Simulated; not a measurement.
# CsCdBr3, PBE: a self-consistent calculation at fixed positions

Program: an electronic-structure code (development build), plane waves with its own PAW datasets. The cell is strained, with displaced atoms. It was generated, and needn't be a real material.

## Input

Lengths are in Å, energies in eV and positions fractional. Keys for the starting density, mixing and convergence are left out.

```yaml
crystal:
  lattice:
    - [5.269941, 0.000205, -4.8e-05]
    - [0.000205, 5.268735, 3.6e-05]
    - [-4.8e-05, 3.6e-05, 5.270453]
  atoms:
    - { symbol: Cs, position: [0.979995, 0.979957, 0.971502] }
    - { symbol: Cd, position: [0.428521, 0.489519, 0.483043] }
    - { symbol: Br, position: [0.050606, 0.516876, 0.486135] }
    - { symbol: Br, position: [0.429932, 0.012747, 0.503775] }
    - { symbol: Br, position: [0.476347, 0.482657, 0.072466] }
kpoints:
  mp_grid: { grid: [4, 4, 4], shift: [0.5, 0.5, 0.5] }
magnetization:
  spin_polarized: false
scf:
  occupations: { method: fermi_dirac }
  lower_state_search: "off"
hamiltonian:
  pseudopotentials: { kind: paw }
  xc: pbe
basis:
  ecutwfc: 420
```

## Result

- Free energy: -22275.6450 eV per cell, -4455.1290 eV per atom (its zero depends on the PAW datasets)
- Energy extrapolated to zero smearing: -22275.6450 eV per cell
- Valence electrons: 50
- k-points at the start of the run: 32
- Spin: not polarised

Electrons near each atom are the smooth valence density's integral over a sphere (radii in Å: Cs 1.40, Cd 1.40, Br 1.40). The spheres may overlap, only waves up to 11 Å⁻¹ are summed, and the values aren't ionic charges.

| Atom | Electrons |
|---|---|
| Cs 1 | 6.70 |
| Cd 2 | 19.60 |
| Br 3 | 6.83 |
| Br 4 | 6.21 |
| Br 5 | 6.42 |

Long-wave Fourier components of the smooth valence density, as its integral over the cell times exp(-iG·r), in electrons:

| h k l | d, Å | Re | Im |
|---|---|---|---|
| 0 0 1 | 5.271 | -17.0 | -3.43 |
| 1 0 0 | 5.270 | -14.5 | -11.4 |
| 0 1 0 | 5.269 | -16.4 | -0.81 |
| 1 0 -1 | 3.727 | 15.1 | 5.95 |
| 1 0 1 | 3.727 | 12.8 | 13.1 |
| 0 1 1 | 3.726 | 15.2 | 5.60 |
| 0 1 -1 | 3.726 | 15.9 | -3.54 |
| 1 1 0 | 3.726 | 13.7 | 9.79 |
| 1 -1 0 | 3.726 | 14.9 | 4.68 |
| 1 1 -1 | 3.043 | -1.74 | -3.57 |
| 1 1 1 | 3.042 | 0.35 | -7.28 |
| 1 -1 -1 | 3.042 | -1.99 | -2.17 |
| 1 -1 1 | 3.042 | -0.61 | -6.05 |
| 0 0 2 | 2.635 | 19.6 | 1.86 |

This state isn't known to be the ground state.
